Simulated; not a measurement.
# LuPb2, r2SCAN: a self-consistent calculation at fixed positions

Program: an electronic-structure code (development build), plane waves with its own PAW datasets. The cell is strained, with displaced atoms. It was generated, and needn't be a real material.

## Input

Lengths are in Å, energies in eV and positions fractional. Keys for the starting density, mixing and convergence are left out.

```yaml
crystal:
  lattice:
    - [-0.039354, 3.698053, 0.020364]
    - [3.657195, -0.039354, -0.02292]
    - [1.84949, 1.793303, -6.483424]
  atoms:
    - { symbol: Lu, position: [0.987901, 0.01372, 0.994417] }
    - { symbol: Pb, position: [0.381715, 0.270859, 0.338693] }
    - { symbol: Pb, position: [0.669331, 0.671522, 0.63362] }
kpoints:
  mp_grid: { grid: [5, 5, 3], shift: [0.0, 0.0, 0.0] }
magnetization:
  spin_polarized: false
scf:
  occupations: { method: tetrahedron }
  lower_state_search: "off"
hamiltonian:
  pseudopotentials: { kind: paw }
  xc: r2scan
basis:
  ecutwfc: 500
```

## Result

- Free energy: -38585.6110 eV per cell, -12861.8703 eV per atom (its zero depends on the PAW datasets)
- Valence electrons: 53
- k-points at the start of the run: 38
- Spin: not polarised

Electrons near each atom are the smooth valence density's integral over a sphere (radii in Å: Lu 1.40, Pb 1.40). The spheres may overlap, only waves up to 11 Å⁻¹ are summed, and the values aren't ionic charges.

| Atom | Electrons |
|---|---|
| Lu 1 | 22.71 |
| Pb 2 | 12.09 |
| Pb 3 | 12.06 |

Long-wave Fourier components of the smooth valence density, as its integral over the cell times exp(-iG·r), in electrons:

| h k l | d, Å | Re | Im |
|---|---|---|---|
| 0 0 1 | 6.481 | 8.21 | -0.47 |
| 1 0 0 | 3.566 | 7.85 | 3.17 |
| 1 0 1 | 3.545 | 14.0 | 2.41 |
| 0 1 1 | 3.530 | 8.83 | -3.63 |
| 0 1 0 | 3.508 | 13.2 | -2.58 |
| 0 0 2 | 3.241 | 13.4 | 0.46 |
| 1 0 -1 | 2.824 | 30.0 | -2.74 |
| 0 1 2 | 2.808 | 29.5 | 4.56 |
| 1 0 2 | 2.794 | 29.1 | 2.56 |
| 0 1 -1 | 2.774 | 29.1 | -0.75 |
| 1 -1 0 | 2.628 | 26.8 | -1.50 |
| 1 1 1 | 2.572 | 27.8 | 1.72 |
| 1 -1 -1 | 2.450 | 11.8 | 3.28 |
| 1 -1 1 | 2.421 | 5.15 | 5.35 |

This state isn't known to be the ground state.
